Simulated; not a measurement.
# Mg2Sb2Ba, PBE0: a self-consistent calculation at fixed positions

Program: an electronic-structure code (development build), plane waves with its own PAW datasets. The cell matches entry 7221202 of the Crystallography Open Database, at 0.973 times its volume per atom.

## Input

Lengths are in Å, energies in eV and positions fractional. Keys for the starting density, mixing and convergence are left out.

```yaml
crystal:
  lattice:
    - [2.363089, 4.092989, 0.0]
    - [-2.363089, 4.092989, 0.0]
    - [0.0, 0.0, 8.025584]
  atoms:
    - { symbol: Mg, position: [0.3333, 0.3334, 0.6247] }
    - { symbol: Mg, position: [0.6667, 0.6666, 0.3753] }
    - { symbol: Sb, position: [0.3333, 0.3334, 0.268] }
    - { symbol: Sb, position: [0.6667, 0.6666, 0.732] }
    - { symbol: Ba, position: [0.0, 0.0, 0.0] }
kpoints:
  mp_grid: { grid: [3, 3, 1], shift: [0, 0, 0] }
magnetization:
  spin_polarized: false
scf:
  occupations: { method: gaussian, width: 0.1745 }
hamiltonian:
  pseudopotentials: { kind: paw }
  xc: pbe0
basis:
  ecutwfc: 420
```

## Result

The hybrid ran on the mesh above. Its free energy and density were then corrected to a 5×5×3 mesh, by adding the change that a PBE run showed between the two meshes.

- Free energy: -22782.2564 eV per cell, -4556.4513 eV per atom (its zero depends on the PAW datasets)
- Valence electrons: 60
- k-points at the start of the run: 4
- Spin: not polarised

Electrons near each atom are the smooth valence density's integral over a sphere (radii in Å: Mg 1.40, Sb 1.40, Ba 1.40). The spheres may overlap, only waves up to 11 Å⁻¹ are summed, and the values aren't ionic charges.

| Atom | Electrons |
|---|---|
| Mg 1 | 8.89 |
| Mg 2 | 8.89 |
| Sb 3 | 13.29 |
| Sb 4 | 13.29 |
| Ba 5 | 7.34 |

Long-wave Fourier components of the smooth valence density, as its integral over the cell times exp(-iG·r), in electrons:

| h k l | d, Å | Re | Im |
|---|---|---|---|
| 0 0 1 | 8.026 | -8.01 | 0.00 |
| 0 1 0 | 4.093 | -13.8 | 0.00 |
| 1 0 0 | 4.093 | -13.8 | 0.00 |
| 1 1 0 | 4.093 | -13.8 | 0.00 |
| 0 0 2 | 4.013 | -16.2 | 0.00 |
| 0 1 1 | 3.646 | 2.68 | 0.00 |
| 0 1 -1 | 3.646 | 19.7 | 0.00 |
| 1 0 1 | 3.646 | 2.67 | 0.00 |
| 1 0 -1 | 3.646 | 19.7 | 0.00 |
| 1 1 1 | 3.646 | 19.7 | 0.00 |
| 1 1 -1 | 3.646 | 2.67 | 0.00 |
| 0 1 2 | 2.865 | 2.75 | 0.00 |
| 0 1 -2 | 2.865 | 20.1 | 0.00 |
| 1 0 2 | 2.865 | 2.74 | 0.00 |

This state isn't known to be the ground state.
